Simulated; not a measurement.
# Th6Ga4, PBEsol: a self-consistent calculation at fixed positions

Program: an electronic-structure code (development build), plane waves with its own PAW datasets. The cell is a known structure type with other elements put in, at an estimated volume, with no exact symmetry. It was generated, and needn't be a real material.

## Input

Lengths are in Å, energies in eV and positions fractional. Keys for the starting density, mixing and convergence are left out.

```yaml
crystal:
  lattice:
    - [7.80285147, -0.09782835, 0.07287361]
    - [-0.09782835, 7.92331217, 0.02489995]
    - [0.03847714, 0.013147, 4.14684886]
  atoms:
    - { symbol: Th, position: [0.004421, 0.007898, 0.008098] }
    - { symbol: Th, position: [0.500782, 0.498747, 0.992029] }
    - { symbol: Ga, position: [0.382739, 0.879763, 0.99735] }
    - { symbol: Ga, position: [0.121249, 0.385276, 0.00257] }
    - { symbol: Ga, position: [0.620646, 0.1157, 0.981255] }
    - { symbol: Ga, position: [0.890844, 0.613878, 0.987303] }
    - { symbol: Th, position: [0.184532, 0.668862, 0.50109] }
    - { symbol: Th, position: [0.318097, 0.173604, 0.501575] }
    - { symbol: Th, position: [0.834861, 0.334747, 0.498969] }
    - { symbol: Th, position: [0.676232, 0.829813, 0.506964] }
kpoints:
  mp_grid: { grid: [3, 3, 4], shift: [0.5, 0.0, 0.5] }
magnetization:
  spin_polarized: false
scf:
  occupations: { method: fermi_dirac }
  lower_state_search: "off"
hamiltonian:
  pseudopotentials: { kind: paw }
  xc: pbesol
basis:
  ecutwfc: 420
```

## Result

- Free energy: -93313.6428 eV per cell, -9331.3643 eV per atom (its zero depends on the PAW datasets)
- Energy extrapolated to zero smearing: -93313.4422 eV per cell
- Valence electrons: 124
- k-points at the start of the run: 18
- Spin: not polarised

Electrons near each atom are the smooth valence density's integral over a sphere (radii in Å: Th 1.40, Ga 1.40). The spheres may overlap, only waves up to 11 Å⁻¹ are summed, and the values aren't ionic charges.

| Atom | Electrons |
|---|---|
| Th 1 | 8.64 |
| Th 2 | 8.63 |
| Ga 3 | 12.30 |
| Ga 4 | 12.37 |
| Ga 5 | 12.25 |
| Ga 6 | 12.29 |
| Th 7 | 8.61 |
| Th 8 | 8.62 |
| Th 9 | 8.62 |
| Th 10 | 8.61 |

Long-wave Fourier components of the smooth valence density, as its integral over the cell times exp(-iG·r), in electrons:

| h k l | d, Å | Re | Im |
|---|---|---|---|
| 0 1 0 | 7.921 | -0.93 | -0.36 |
| 1 0 0 | 7.800 | 0.84 | -1.46 |
| 1 -1 0 | 5.629 | -16.1 | 1.92 |
| 1 1 0 | 5.490 | -15.9 | -0.60 |
| 0 0 1 | 4.146 | 29.6 | 2.47 |
| 0 2 0 | 3.961 | 3.81 | -0.16 |
| 2 0 0 | 3.900 | 1.52 | -0.02 |
| 1 0 1 | 3.690 | -1.37 | -1.40 |
| 0 1 1 | 3.683 | -0.25 | 0.00 |
| 0 1 -1 | 3.663 | 0.14 | -0.23 |
| 1 0 -1 | 3.633 | 1.52 | 0.94 |
| 1 -2 0 | 3.568 | -10.1 | 1.75 |
| 2 -1 0 | 3.534 | 11.4 | -1.36 |
| 1 2 0 | 3.496 | 11.9 | -0.10 |

This state isn't known to be the ground state.
